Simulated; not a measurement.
# Nb4Se8Ga, PBE: a self-consistent calculation at fixed positions

Program: an electronic-structure code (development build), plane waves with its own PAW datasets. The cell is strained, with displaced atoms. It was generated, and needn't be a real material.

## Input

Lengths are in Å, energies in eV and positions fractional. Keys for the starting density, mixing and convergence are left out.

```yaml
crystal:
  lattice:
    - [0.006953, 5.34079, 5.421396]
    - [5.374055, -0.007504, 5.435853]
    - [5.342423, 5.323614, 0.024128]
  atoms:
    - { symbol: Nb, position: [0.394687, 0.392814, 0.394555] }
    - { symbol: Nb, position: [0.849383, 0.375854, 0.397593] }
    - { symbol: Nb, position: [0.386659, 0.410431, 0.819199] }
    - { symbol: Nb, position: [0.370064, 0.796309, 0.425869] }
    - { symbol: Se, position: [0.653626, 0.612561, 0.640125] }
    - { symbol: Se, position: [0.098837, 0.622293, 0.632097] }
    - { symbol: Se, position: [0.638247, 0.613951, 0.094586] }
    - { symbol: Se, position: [0.635761, 0.09844, 0.633019] }
    - { symbol: Se, position: [0.129305, 0.125469, 0.160448] }
    - { symbol: Se, position: [0.603055, 0.126971, 0.117555] }
    - { symbol: Se, position: [0.116365, 0.143306, 0.593706] }
    - { symbol: Se, position: [0.094148, 0.581615, 0.179451] }
    - { symbol: Ga, position: [0.979171, 0.025401, 0.97837] }
kpoints:
  mp_grid: { grid: [3, 3, 3], shift: [0.5, 0.5, 0.5] }
magnetization:
  spin_polarized: false
scf:
  occupations: { method: fermi_dirac }
  lower_state_search: "off"
hamiltonian:
  pseudopotentials: { kind: paw }
  xc: pbe
basis:
  ecutwfc: 420
```

## Result

- Free energy: -65753.4750 eV per cell, -5057.9596 eV per atom (its zero depends on the PAW datasets)
- Energy extrapolated to zero smearing: -65753.3449 eV per cell
- Valence electrons: 193
- k-points at the start of the run: 14
- Spin: not polarised

Electrons near each atom are the smooth valence density's integral over a sphere (radii in Å: Nb 1.40, Se 1.40, Ga 1.40). The spheres may overlap, only waves up to 11 Å⁻¹ are summed, and the values aren't ionic charges.

| Atom | Electrons |
|---|---|
| Nb 1 | 11.22 |
| Nb 2 | 11.39 |
| Nb 3 | 11.19 |
| Nb 4 | 11.23 |
| Se 5 | 15.06 |
| Se 6 | 15.22 |
| Se 7 | 14.99 |
| Se 8 | 15.03 |
| Se 9 | 15.05 |
| Se 10 | 15.05 |
| Se 11 | 15.19 |
| Se 12 | 15.11 |
| Ga 13 | 11.94 |

Long-wave Fourier components of the smooth valence density, as its integral over the cell times exp(-iG·r), in electrons:

| h k l | d, Å | Re | Im |
|---|---|---|---|
| 0 1 0 | 6.220 | -14.7 | -15.9 |
| 1 1 1 | 6.208 | -10.2 | 13.4 |
| 1 0 0 | 6.198 | -0.63 | -5.38 |
| 0 0 1 | 6.171 | -15.0 | -9.16 |
| 1 1 0 | 5.416 | 8.73 | -1.30 |
| 0 1 1 | 5.355 | 9.68 | -0.80 |
| 1 0 1 | 5.336 | -0.77 | 2.95 |
| 1 2 1 | 3.822 | 13.9 | 0.79 |
| 2 1 1 | 3.805 | 12.1 | 14.4 |
| 0 1 -1 | 3.798 | 16.3 | -2.91 |
| 1 0 -1 | 3.794 | 9.41 | 12.8 |
| 1 -1 0 | 3.788 | 10.3 | 3.40 |
| 1 1 2 | 3.771 | 13.9 | 2.81 |
| 2 2 1 | 3.265 | 12.2 | 6.32 |

This state isn't known to be the ground state.
